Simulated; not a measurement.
# P2Cs2H4O8, r2SCAN: a self-consistent calculation at fixed positions

Program: an electronic-structure code (development build), plane waves with its own PAW datasets. The cell is a known structure type with other elements put in, at an estimated volume, with no exact symmetry. It was generated, and needn't be a real material.

## Input

Lengths are in Å, energies in eV and positions fractional. Keys for the starting density, mixing and convergence are left out.

```yaml
crystal:
  lattice:
    - [6.34379498, 0.0114492, 4.43593684]
    - [0.00820452, 6.36832232, 0.00448414]
    - [-1.73131953, 0.00120091, 4.576363]
  atoms:
    - { symbol: P, position: [0.242565, 0.759507, 0.273922] }
    - { symbol: P, position: [0.751831, 0.262284, 0.703551] }
    - { symbol: Cs, position: [0.252261, 0.229844, 0.782344] }
    - { symbol: Cs, position: [0.733735, 0.748921, 0.214472] }
    - { symbol: H, position: [0.418745, 0.751063, 0.771837] }
    - { symbol: H, position: [0.583473, 0.224611, 0.201869] }
    - { symbol: O, position: [0.403079, 0.750651, 0.995227] }
    - { symbol: O, position: [0.594688, 0.246801, 0.02817] }
    - { symbol: O, position: [0.335852, 0.743343, 0.536021] }
    - { symbol: O, position: [0.663147, 0.251894, 0.465291] }
    - { symbol: H, position: [0.99502, 0.490699, 0.477965] }
    - { symbol: H, position: [0.005968, 0.001643, 0.506755] }
    - { symbol: O, position: [0.135622, 0.535844, 0.27296] }
    - { symbol: O, position: [0.872774, 0.057741, 0.698889] }
    - { symbol: O, position: [0.859874, 0.457167, 0.739952] }
    - { symbol: O, position: [0.129839, 0.951646, 0.296295] }
kpoints:
  mp_grid: { grid: [3, 3, 4], shift: [0.5, 0.0, 0.5] }
magnetization:
  spin_polarized: false
scf:
  occupations: { method: methfessel_paxton, width: 0.0647 }
  lower_state_search: "off"
hamiltonian:
  pseudopotentials: { kind: paw }
  xc: r2scan
basis:
  ecutwfc: 500
```

## Result

- Free energy: -17509.5717 eV per cell, -1094.3482 eV per atom (its zero depends on the PAW datasets)
- Energy extrapolated to zero smearing: -17509.5717 eV per cell
- Valence electrons: 80
- k-points at the start of the run: 18
- Spin: not polarised

Electrons near each atom are the smooth valence density's integral over a sphere (radii in Å: P 1.39, Cs 1.40, H 0.66, O 0.95). The spheres may overlap, only waves up to 11 Å⁻¹ are summed, and the values aren't ionic charges.

| Atom | Electrons |
|---|---|
| P 1 | 8.73 |
| P 2 | 8.83 |
| Cs 3 | 6.70 |
| Cs 4 | 6.70 |
| H 5 | 0.83 |
| H 6 | 1.44 |
| O 7 | 5.96 |
| O 8 | 6.05 |
| O 9 | 5.83 |
| O 10 | 5.94 |
| H 11 | 0.56 |
| H 12 | 0.69 |
| O 13 | 5.80 |
| O 14 | 5.89 |
| O 15 | 5.89 |
| O 16 | 6.00 |

Long-wave Fourier components of the smooth valence density, as its integral over the cell times exp(-iG·r), in electrons:

| h k l | d, Å | Re | Im |
|---|---|---|---|
| 1 0 0 | 7.503 | -0.47 | -0.06 |
| 0 1 0 | 6.368 | 0.39 | -0.60 |
| 1 1 0 | 4.862 | 15.9 | -1.80 |
| 1 -1 0 | 4.848 | -15.4 | -0.40 |
| 0 0 1 | 4.743 | -4.23 | -0.85 |
| 1 0 1 | 4.546 | -15.3 | 0.87 |
| 0 1 -1 | 3.804 | -15.5 | 0.24 |
| 0 1 1 | 3.803 | 12.8 | 0.59 |
| 2 0 0 | 3.752 | -14.4 | -0.90 |
| 1 1 1 | 3.702 | -0.24 | -0.21 |
| 1 -1 1 | 3.697 | -0.25 | -0.18 |
| 1 0 -1 | 3.626 | 0.03 | -0.86 |
| 2 0 1 | 3.374 | -16.8 | -0.38 |
| 2 1 0 | 3.236 | -10.9 | -0.43 |

This state isn't known to be the ground state.
